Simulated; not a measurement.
# PbAuHo, PBE: a self-consistent calculation at fixed positions

Program: an electronic-structure code (development build), plane waves with its own PAW datasets. The cell is disordered. It was generated, and needn't be a real material.

## Input

Lengths are in Å, energies in eV and positions fractional. Keys for the starting density, mixing and convergence are left out.

```yaml
crystal:
  lattice:
    - [4.797668, -0.697816, -0.238862]
    - [0.235948, 3.946699, 0.415952]
    - [0.73379, -0.466164, 4.4751]
  atoms:
    - { symbol: Pb, position: [0.296692, 0.646963, 0.67677] }
    - { symbol: Au, position: [0.892011, 0.692939, 0.302848] }
    - { symbol: Ho, position: [0.751575, 0.175665, 0.830203] }
kpoints:
  mp_grid: { grid: [4, 5, 4], shift: [0.5, 0.0, 0.5] }
magnetization:
  spin_polarized: false
scf:
  occupations: { method: fermi_dirac }
  lower_state_search: "off"
hamiltonian:
  pseudopotentials: { kind: paw }
  xc: pbe
basis:
  ecutwfc: 420
```

## Result

- Free energy: -36373.7111 eV per cell, -12124.5704 eV per atom (its zero depends on the PAW datasets)
- Energy extrapolated to zero smearing: -36373.3528 eV per cell
- Valence electrons: 54
- k-points at the start of the run: 40
- Spin: not polarised

Electrons near each atom are the smooth valence density's integral over a sphere (radii in Å: Pb 1.40, Au 1.40, Ho 1.40). The spheres may overlap, only waves up to 11 Å⁻¹ are summed, and the values aren't ionic charges.

| Atom | Electrons |
|---|---|
| Pb 1 | 12.10 |
| Au 2 | 17.84 |
| Ho 3 | 18.94 |

Long-wave Fourier components of the smooth valence density, as its integral over the cell times exp(-iG·r), in electrons:

| h k l | d, Å | Re | Im |
|---|---|---|---|
| 1 0 0 | 4.796 | 9.21 | 16.7 |
| 0 0 1 | 4.522 | -1.45 | 9.61 |
| 0 1 0 | 3.959 | -3.63 | 6.83 |
| 1 0 1 | 3.521 | 0.02 | -3.70 |
| 1 -1 0 | 3.200 | -13.3 | 1.20 |
| 1 0 -1 | 3.099 | -3.56 | 18.3 |
| 0 1 1 | 3.012 | 22.0 | -6.85 |
| 0 1 -1 | 2.946 | -9.29 | -17.0 |
| 1 1 0 | 2.925 | 8.83 | 14.1 |
| 1 -1 1 | 2.698 | -24.1 | -12.7 |
| 1 1 1 | 2.568 | 3.69 | 22.8 |
| 1 -1 -1 | 2.533 | 13.5 | 19.1 |
| 2 0 0 | 2.398 | -14.2 | 12.3 |
| 1 1 -1 | 2.357 | 6.91 | -20.7 |

This state isn't known to be the ground state.
